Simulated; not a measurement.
# O12Nb4Co4, PBE +U: a self-consistent calculation at fixed positions

Program: an electronic-structure code (development build), plane waves with its own PAW datasets. The cell is a known structure type with other elements put in, at an estimated volume. It was generated, and needn't be a real material.

## Input

Lengths are in Å, energies in eV and positions fractional. Keys for the starting density, mixing and convergence are left out.

```yaml
crystal:
  lattice:
    - [5.58740505, 0.0, 0.0]
    - [0.0, 2.88881359, -4.2420185]
    - [-0.87322152, -3.34029527, -8.48403701]
  atoms:
    - { symbol: O, position: [0.1525, 0.96, 0.4025], spin: 0.0 }
    - { symbol: O, position: [0.6525, 0.96, 0.9025], spin: 0.0 }
    - { symbol: O, position: [0.4925, 0.555, 0.7425], spin: 0.0 }
    - { symbol: O, position: [0.9925, 0.555, 0.2425], spin: 0.0 }
    - { symbol: O, position: [0.355, 0.235, 0.605], spin: 0.0 }
    - { symbol: O, position: [0.855, 0.235, 0.105], spin: 0.0 }
    - { symbol: O, position: [0.3475, 0.04, 0.0975], spin: 0.0 }
    - { symbol: O, position: [0.8475, 0.04, 0.5975], spin: 0.0 }
    - { symbol: O, position: [0.0075, 0.445, 0.7575], spin: 0.0 }
    - { symbol: O, position: [0.5075, 0.445, 0.2575], spin: 0.0 }
    - { symbol: O, position: [0.145, 0.765, 0.895], spin: 0.0 }
    - { symbol: O, position: [0.645, 0.765, 0.395], spin: 0.0 }
    - { symbol: Nb, position: [0.284, 0.142, 0.858], spin: 1.0 }
    - { symbol: Nb, position: [0.784, 0.142, 0.358], spin: 1.0 }
    - { symbol: Nb, position: [0.216, 0.858, 0.642], spin: 1.0 }
    - { symbol: Nb, position: [0.716, 0.858, 0.142], spin: 1.0 }
    - { symbol: Co, position: [0.216, 0.358, 0.142], spin: 3.0 }
    - { symbol: Co, position: [0.716, 0.358, 0.642], spin: 3.0 }
    - { symbol: Co, position: [0.284, 0.642, 0.358], spin: 3.0 }
    - { symbol: Co, position: [0.784, 0.642, 0.858], spin: 3.0 }
kpoints:
  mp_grid: { grid: [3, 4, 3], shift: [0.5, 0.0, 0.0] }
magnetization:
  spin_polarized: true
scf:
  occupations: { method: fermi_dirac }
hamiltonian:
  pseudopotentials: { kind: paw }
  xc: pbe
  hubbard:
    projectors: all-electron-ortho-atomic
    sites:
      - { species: Co, l: d, u_eff: 1.29 }
      - { species: O, l: p, u_eff: 4.9 }
basis:
  ecutwfc: 420
```

## Result

- Free energy: -45501.7651 eV per cell, -2275.0883 eV per atom (its zero depends on the PAW datasets)
- Energy extrapolated to zero smearing: -45501.5991 eV per cell
- Valence electrons: 192
- k-points at the start of the run: 19
- Spin: collinear
- Total spin moment of the cell: about 8.2 μB

Electrons near each atom are the smooth valence density's integral over a sphere (radii in Å: O 0.95, Nb 1.40, Co 1.39). The spheres may overlap, only waves up to 11 Å⁻¹ are summed, and the values aren't ionic charges. The spin moments are the program's own, from other spheres that don't overlap.

| Atom | Electrons | Spin moment, μB |
|---|---|---|
| O 1 | 5.85 | 0.03 |
| O 2 | 5.85 | 0.03 |
| O 3 | 5.85 | 0.03 |
| O 4 | 5.85 | 0.03 |
| O 5 | 5.85 | 0.03 |
| O 6 | 5.85 | 0.03 |
| O 7 | 5.85 | 0.03 |
| O 8 | 5.85 | 0.03 |
| O 9 | 5.85 | 0.03 |
| O 10 | 5.85 | 0.03 |
| O 11 | 5.85 | 0.03 |
| O 12 | 5.85 | 0.03 |
| Nb 13 | 11.91 | -0.27 |
| Nb 14 | 11.91 | -0.27 |
| Nb 15 | 11.91 | -0.27 |
| Nb 16 | 11.91 | -0.27 |
| Co 17 | 16.50 | 2.35 |
| Co 18 | 16.50 | 2.35 |
| Co 19 | 16.50 | 2.35 |
| Co 20 | 16.50 | 2.35 |

Long-wave Fourier components of the smooth valence density, as its integral over the cell times exp(-iG·r), in electrons:

| h k l | d, Å | Re | Im |
|---|---|---|---|
| 1 0 -1 | 4.737 | 18.7 | 0.00 |
| 1 0 1 | 4.242 | -10.9 | 0.00 |
| 0 1 0 | 4.242 | -10.9 | 0.00 |
| 0 1 2 | 4.242 | -10.9 | 0.00 |
| 1 -1 -1 | 3.768 | -26.9 | 0.00 |
| 1 1 1 | 3.768 | -26.9 | 0.00 |
| 0 0 2 | 3.768 | -26.9 | 0.00 |
| 2 0 0 | 2.775 | -58.9 | 0.00 |
| 1 1 -1 | 2.775 | -58.9 | 0.00 |
| 1 -1 -3 | 2.775 | -58.9 | 0.00 |
| 1 -1 1 | 2.566 | 45.0 | 0.00 |
| 1 1 3 | 2.566 | 45.0 | 0.00 |
| 0 2 2 | 2.566 | 45.0 | 0.00 |
| 2 1 0 | 2.394 | 4.08 | 0.00 |

This state isn't known to be the ground state.
